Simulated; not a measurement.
# O6WBa2Ni, PBE +U: a self-consistent calculation at fixed positions

Program: an electronic-structure code (development build), plane waves with its own PAW datasets. The cell matches entry 1537303 of the Crystallography Open Database, at 1.003 times its volume per atom.

## Input

Lengths are in Å, energies in eV and positions fractional. Keys for the starting density, mixing and convergence are left out.

```yaml
crystal:
  lattice:
    - [0.0, 4.03757626, 4.03757626]
    - [4.03757626, 0.0, 4.03757626]
    - [4.03757626, 4.03757626, 0.0]
  atoms:
    - { symbol: O, position: [0.77, 0.23, 0.23] }
    - { symbol: O, position: [0.23, 0.77, 0.23] }
    - { symbol: O, position: [0.23, 0.77, 0.77] }
    - { symbol: O, position: [0.77, 0.23, 0.77] }
    - { symbol: O, position: [0.23, 0.23, 0.77] }
    - { symbol: O, position: [0.77, 0.77, 0.23] }
    - { symbol: W, position: [0.0, 0.0, 0.0], spin: 1.0 }
    - { symbol: Ba, position: [0.25, 0.25, 0.25] }
    - { symbol: Ba, position: [0.75, 0.75, 0.75] }
    - { symbol: Ni, position: [0.5, 0.5, 0.5], spin: 2.0 }
kpoints:
  mp_grid: { grid: [4, 4, 4], shift: [0.0, 0.0, 0.0] }
magnetization:
  spin_polarized: true
scf:
  occupations: { method: fermi_dirac }
  lower_state_search: "off"
hamiltonian:
  pseudopotentials: { kind: paw }
  xc: pbe
  hubbard:
    projectors: all-electron-ortho-atomic
    sites:
      - { species: Ni, l: d, u_eff: 6.06 }
      - { species: W, l: d, u_eff: 2.34 }
basis:
  ecutwfc: 420
```

## Result

- Free energy: -31531.8728 eV per cell, -3153.1873 eV per atom (its zero depends on the PAW datasets)
- Energy extrapolated to zero smearing: -31531.8728 eV per cell
- Valence electrons: 88
- k-points at the start of the run: 8
- Spin: collinear
- Total spin moment of the cell: about 2.0 μB

Electrons near each atom are the smooth valence density's integral over a sphere (radii in Å: O 0.95, W 1.40, Ba 1.40, Ni 1.38). The spheres may overlap, only waves up to 11 Å⁻¹ are summed, and the values aren't ionic charges. The spin moments are the program's own, from other spheres that don't overlap.

| Atom | Electrons | Spin moment, μB |
|---|---|---|
| O 1 | 5.80 | 0.03 |
| O 2 | 5.80 | 0.03 |
| O 3 | 5.80 | 0.03 |
| O 4 | 5.80 | 0.03 |
| O 5 | 5.80 | 0.03 |
| O 6 | 5.80 | 0.03 |
| W 7 | 14.24 | 0.01 |
| Ba 8 | 7.39 | 0.00 |
| Ba 9 | 7.39 | 0.00 |
| Ni 10 | 17.10 | 1.75 |

Long-wave Fourier components of the smooth valence density, as its integral over the cell times exp(-iG·r), in electrons:

| h k l | d, Å | Re | Im |
|---|---|---|---|
| 0 0 1 | 4.662 | -1.37 | 0.00 |
| 0 1 0 | 4.662 | -1.37 | 0.00 |
| 1 0 0 | 4.662 | -1.37 | 0.00 |
| 1 1 1 | 4.662 | -1.37 | 0.00 |
| 0 1 1 | 4.038 | 24.4 | 0.00 |
| 1 0 1 | 4.038 | 24.4 | 0.00 |
| 1 1 0 | 4.038 | 24.4 | 0.00 |
| 0 1 -1 | 2.855 | 17.8 | 0.00 |
| 1 0 -1 | 2.855 | 17.8 | 0.00 |
| 1 1 2 | 2.855 | 17.8 | 0.00 |
| 1 -1 0 | 2.855 | 17.8 | 0.00 |
| 1 2 1 | 2.855 | 17.8 | 0.00 |
| 2 1 1 | 2.855 | 17.8 | 0.00 |
| 0 1 2 | 2.435 | -7.45 | 0.00 |

This state isn't known to be the ground state.
